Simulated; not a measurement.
# FeTi2Se4, a composed functional: a self-consistent calculation at fixed positions

Program: an electronic-structure code (development build), plane waves with its own PAW datasets. The cell is a known structure type with other elements put in, then strained and with its atoms displaced. It was generated, and needn't be a real material.

## Input

Lengths are in Å, energies in eV and positions fractional. Keys for the starting density, mixing and convergence are left out.

```yaml
crystal:
  lattice:
    - [0.031497, 3.674373, -0.079072]
    - [6.480128, 0.054553, 0.008508]
    - [-3.2215, 1.947444, -6.430604]
  atoms:
    - { symbol: Fe, position: [0.052149, 0.025974, 0.012836] }
    - { symbol: Ti, position: [0.216904, 0.73834, 0.448481] }
    - { symbol: Ti, position: [0.730293, 0.246832, 0.510544] }
    - { symbol: Se, position: [0.370129, 0.963183, 0.242194] }
    - { symbol: Se, position: [0.669869, 0.036147, 0.791129] }
    - { symbol: Se, position: [0.866036, 0.485912, 0.240601] }
    - { symbol: Se, position: [0.042227, 0.580619, 0.812941] }
kpoints:
  mp_grid: { grid: [5, 3, 3], shift: [0.0, 0.0, 0.0] }
magnetization:
  spin_polarized: false
scf:
  occupations: { method: fermi_dirac, width: 0.0476 }
  lower_state_search: "off"
hamiltonian:
  pseudopotentials: { kind: paw }
  xc: { exchange: { pbe: 0.36, slater: 0.64 }, correlation: vwn5 }
basis:
  ecutwfc: 420
```

## Result

- Free energy: -31121.8930 eV per cell, -4445.9847 eV per atom (its zero depends on the PAW datasets)
- Energy extrapolated to zero smearing: -31121.8621 eV per cell
- Valence electrons: 104
- k-points at the start of the run: 23
- Spin: not polarised

Electrons near each atom are the smooth valence density's integral over a sphere (radii in Å: Fe 1.40, Ti 1.40, Se 1.40). The spheres may overlap, only waves up to 11 Å⁻¹ are summed, and the values aren't ionic charges.

| Atom | Electrons |
|---|---|
| Fe 1 | 15.57 |
| Ti 2 | 10.88 |
| Ti 3 | 10.52 |
| Se 4 | 15.13 |
| Se 5 | 15.04 |
| Se 6 | 15.10 |
| Se 7 | 14.85 |

Long-wave Fourier components of the smooth valence density, as its integral over the cell times exp(-iG·r), in electrons:

| h k l | d, Å | Re | Im |
|---|---|---|---|
| 0 0 1 | 6.382 | 5.24 | -5.33 |
| 0 1 -1 | 5.781 | 10.8 | -1.22 |
| 0 1 0 | 5.774 | 14.7 | 3.36 |
| 1 0 1 | 3.569 | 3.64 | 0.79 |
| 0 1 -2 | 3.559 | 18.3 | -3.27 |
| 0 1 1 | 3.554 | 13.3 | 1.03 |
| 1 0 0 | 3.489 | 17.9 | 3.60 |
| 0 2 -1 | 3.240 | 12.0 | -2.13 |
| 1 1 0 | 3.218 | 1.68 | -2.47 |
| 0 0 2 | 3.191 | -15.2 | 13.0 |
| 1 -1 1 | 3.171 | -0.94 | 1.39 |
| 1 1 1 | 2.917 | -42.3 | -4.36 |
| 0 2 -2 | 2.890 | -43.5 | -2.39 |
| 0 2 0 | 2.887 | 31.8 | -12.0 |

This state isn't known to be the ground state.
